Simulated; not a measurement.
# PrPd, PBE: a self-consistent calculation at fixed positions

Program: an electronic-structure code (development build), plane waves with its own PAW datasets. The cell is a known structure type with other elements put in, at an estimated volume. It was generated, and needn't be a real material.

## Input

Lengths are in Å, energies in eV and positions fractional. Keys for the starting density, mixing and convergence are left out.

```yaml
crystal:
  lattice:
    - [3.568319, 0.0, 0.0]
    - [0.0, 3.568319, 0.0]
    - [0.0, 0.0, 3.568319]
  atoms:
    - { symbol: Pr, position: [0.5, 0.5, 0.5] }
    - { symbol: Pd, position: [0.0, 0.0, 0.0] }
kpoints:
  mp_grid: { grid: [5, 5, 5], shift: [0.5, 0.5, 0.5] }
magnetization:
  spin_polarized: false
scf:
  occupations: { method: fermi_dirac, width: 0.0761 }
  lower_state_search: "off"
hamiltonian:
  pseudopotentials: { kind: paw }
  xc: pbe
basis:
  ecutwfc: 420
```

## Result

- Free energy: -13908.2131 eV per cell, -6954.1066 eV per atom (its zero depends on the PAW datasets)
- Energy extrapolated to zero smearing: -13908.0674 eV per cell
- Valence electrons: 31
- k-points at the start of the run: 10
- Spin: not polarised

Electrons near each atom are the smooth valence density's integral over a sphere (radii in Å: Pr 1.40, Pd 1.40). The spheres may overlap, only waves up to 11 Å⁻¹ are summed, and the values aren't ionic charges.

| Atom | Electrons |
|---|---|
| Pr 1 | 10.47 |
| Pd 2 | 17.29 |

Long-wave Fourier components of the smooth valence density, as the integral over the cell of the density times exp(-iG·r), in electrons:

| h k l | d, Å | Re | Im |
|---|---|---|---|
| 0 0 1 | 3.568 | 6.24 | 0.00 |
| 0 1 0 | 3.568 | 6.24 | 0.00 |
| 1 0 0 | 3.568 | 6.24 | 0.00 |
| 0 1 1 | 2.523 | 14.1 | 0.00 |
| 0 1 -1 | 2.523 | 14.1 | 0.00 |
| 1 0 1 | 2.523 | 14.1 | 0.00 |
| 1 0 -1 | 2.523 | 14.1 | 0.00 |
| 1 1 0 | 2.523 | 14.1 | 0.00 |
| 1 -1 0 | 2.523 | 14.1 | 0.00 |
| 1 1 1 | 2.060 | 4.93 | 0.00 |
| 1 1 -1 | 2.060 | 4.93 | 0.00 |
| 1 -1 1 | 2.060 | 4.93 | 0.00 |
| 1 -1 -1 | 2.060 | 4.93 | 0.00 |
| 0 0 2 | 1.784 | 7.66 | 0.00 |

This state isn't known to be the ground state. Spin polarisation was switched off, and a magnetic state may lie much lower.
